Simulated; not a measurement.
# Hg14, a composed functional: a self-consistent calculation at fixed positions

Program: an electronic-structure code (development build), plane waves with its own PAW datasets. The cell is a known structure type with other elements put in, then strained and with its atoms displaced. It was generated, and needn't be a real material.

## Input

Lengths are in Å, energies in eV and positions fractional. Keys for the starting density, mixing and convergence are left out.

```yaml
crystal:
  lattice:
    - [-4.43751, 4.362443, 4.39882]
    - [4.418542, -4.399453, 4.416861]
    - [4.424259, 4.386202, -4.43583]
  atoms:
    - { symbol: Hg, position: [0.164342, 0.164809, 0.159963] }
    - { symbol: Hg, position: [0.83692, 0.485701, 0.994816] }
    - { symbol: Hg, position: [0.500833, 0.004472, 0.336422] }
    - { symbol: Hg, position: [0.009011, 0.836771, 0.515972] }
    - { symbol: Hg, position: [0.339048, 0.502394, 0.99487] }
    - { symbol: Hg, position: [0.665252, 0.655495, 0.655767] }
    - { symbol: Hg, position: [0.996733, 0.329837, 0.492979] }
    - { symbol: Hg, position: [0.489575, 0.98606, 0.827575] }
    - { symbol: Hg, position: [0.254323, 0.62612, 0.365246] }
    - { symbol: Hg, position: [0.3747, 0.243929, 0.622699] }
    - { symbol: Hg, position: [0.748703, 0.873299, 0.12981] }
    - { symbol: Hg, position: [0.128555, 0.749728, 0.872544] }
    - { symbol: Hg, position: [0.632799, 0.367471, 0.249431] }
    - { symbol: Hg, position: [0.87472, 0.124766, 0.74639] }
kpoints:
  mp_grid: { grid: [3, 3, 3], shift: [0.5, 0.0, 0.5] }
magnetization:
  spin_polarized: false
scf:
  occupations: { method: fermi_dirac, width: 0.0129 }
  lower_state_search: "off"
hamiltonian:
  pseudopotentials: { kind: paw }
  xc: { exchange: { rpw86: 0.39, pbe: 0.61 }, correlation: pbe }
basis:
  ecutwfc: 420
```

## Result

- Free energy: -193830.4739 eV per cell, -13845.0338 eV per atom (its zero depends on the PAW datasets)
- Energy extrapolated to zero smearing: -193830.4733 eV per cell
- Valence electrons: 280
- k-points at the start of the run: 14
- Spin: not polarised

Electrons near each atom are the smooth valence density's integral over a sphere (radii in Å: Hg 1.40). The spheres may overlap, only waves up to 11 Å⁻¹ are summed, and the values aren't ionic charges.

| Atom | Electrons |
|---|---|
| Hg 1 | 18.56 |
| Hg 2 | 18.56 |
| Hg 3 | 18.58 |
| Hg 4 | 18.57 |
| Hg 5 | 18.57 |
| Hg 6 | 18.55 |
| Hg 7 | 18.57 |
| Hg 8 | 18.57 |
| Hg 9 | 18.58 |
| Hg 10 | 18.57 |
| Hg 11 | 18.56 |
| Hg 12 | 18.59 |
| Hg 13 | 18.58 |
| Hg 14 | 18.58 |

Long-wave Fourier components of the smooth valence density, as its integral over the cell times exp(-iG·r), in electrons:

| h k l | d, Å | Re | Im |
|---|---|---|---|
| 1 0 -1 | 6.257 | -1.20 | -3.12 |
| 0 1 -1 | 6.236 | 0.72 | -0.60 |
| 0 1 0 | 6.230 | 1.01 | -1.53 |
| 1 -1 0 | 6.229 | -4.07 | -0.27 |
| 0 0 1 | 6.210 | -1.44 | 1.25 |
| 1 0 0 | 6.184 | -0.40 | -1.20 |
| 1 -1 -1 | 4.421 | -4.26 | 1.11 |
| 1 1 -1 | 4.408 | -0.33 | -1.92 |
| 1 -1 1 | 4.374 | 2.18 | 3.50 |
| 1 1 -2 | 3.610 | 11.1 | -18.6 |
| 1 0 -2 | 3.608 | 11.3 | -12.4 |
| 2 -1 -1 | 3.605 | 13.1 | 13.8 |
| 1 -2 0 | 3.605 | -11.4 | 13.6 |
| 0 2 -1 | 3.603 | 15.5 | 16.3 |

This state isn't known to be the ground state.
